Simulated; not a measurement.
# Rh4Mn4, a composed functional: a self-consistent calculation at fixed positions

Program: an electronic-structure code (development build), plane waves with its own PAW datasets. The cell is a slab in vacuum. It was generated, and needn't be a real material.

## Input

Lengths are in Å, energies in eV and positions fractional. Keys for the starting density, mixing and convergence are left out.

```yaml
crystal:
  lattice:
    - [3.027509, 0.0, 0.0]
    - [-0.005423, 3.084259, 0.0]
    - [0.0, 0.0, 27.74169849]
  atoms:
    - { symbol: Rh, position: [0.491778, 0.464579, 0.36064213] }
    - { symbol: Rh, position: [0.476007, 0.435, 0.47190997] }
    - { symbol: Rh, position: [0.457297, 0.421034, 0.58365252] }
    - { symbol: Rh, position: [0.4235, 0.390678, 0.69360203] }
    - { symbol: Mn, position: [0.020034, 0.020182, 0.30639797] }
    - { symbol: Mn, position: [0.99241, 0.952529, 0.41743976] }
    - { symbol: Mn, position: [0.976551, 0.952708, 0.52787302] }
    - { symbol: Mn, position: [0.912966, 0.899627, 0.6385242] }
kpoints:
  mp_grid: { grid: [6, 6, 1], shift: [0.5, 0.0, 0.0] }
magnetization:
  spin_polarized: false
scf:
  occupations: { method: fermi_dirac, width: 0.1177 }
  lower_state_search: "off"
hamiltonian:
  pseudopotentials: { kind: paw }
  xc: { exchange: { rpbe: 0.35, b88: 0.65 }, correlation: pbe }
efield:
  axis: 3
  dipole_correction: true
  amplitude: -0.221
basis:
  ecutwfc: 420
```

## Result

- Free energy: -41279.5676 eV per cell, -5159.9460 eV per atom (its zero depends on the PAW datasets)
- Energy extrapolated to zero smearing: -41278.9329 eV per cell
- Valence electrons: 128
- k-points at the start of the run: 18
- Spin: not polarised

Electrons near each atom are the smooth valence density's integral over a sphere (radii in Å: Rh 1.40, Mn 1.40). The spheres may overlap, only waves up to 11 Å⁻¹ are summed, and the values aren't ionic charges.

| Atom | Electrons |
|---|---|
| Rh 1 | 16.23 |
| Rh 2 | 16.25 |
| Rh 3 | 16.26 |
| Rh 4 | 15.97 |
| Mn 5 | 14.17 |
| Mn 6 | 14.49 |
| Mn 7 | 14.49 |
| Mn 8 | 14.49 |

Long-wave Fourier components of the smooth valence density, as its integral over the cell times exp(-iG·r), in electrons:

| h k l | d, Å | Re | Im |
|---|---|---|---|
| 0 0 1 | 27.742 | -90.4 | 1.02 |
| 0 0 2 | 13.871 | 15.9 | -0.44 |
| 0 0 3 | 9.247 | 26.6 | -0.75 |
| 0 0 4 | 6.935 | -15.3 | 0.65 |
| 0 0 5 | 5.548 | -11.6 | 0.36 |
| 0 0 6 | 4.624 | 14.0 | -0.20 |
| 0 0 7 | 3.963 | 4.01 | -1.48 |
| 0 0 8 | 3.468 | -12.6 | 2.54 |
| 0 1 0 | 3.084 | 0.36 | -7.82 |
| 0 0 9 | 3.082 | 1.89 | -1.46 |
| 0 1 1 | 3.065 | 1.53 | -5.74 |
| 0 1 -1 | 3.065 | -1.35 | 12.6 |
| 1 0 0 | 3.027 | -1.39 | -3.84 |
| 0 1 2 | 3.011 | -0.27 | 6.89 |

This state isn't known to be the ground state.
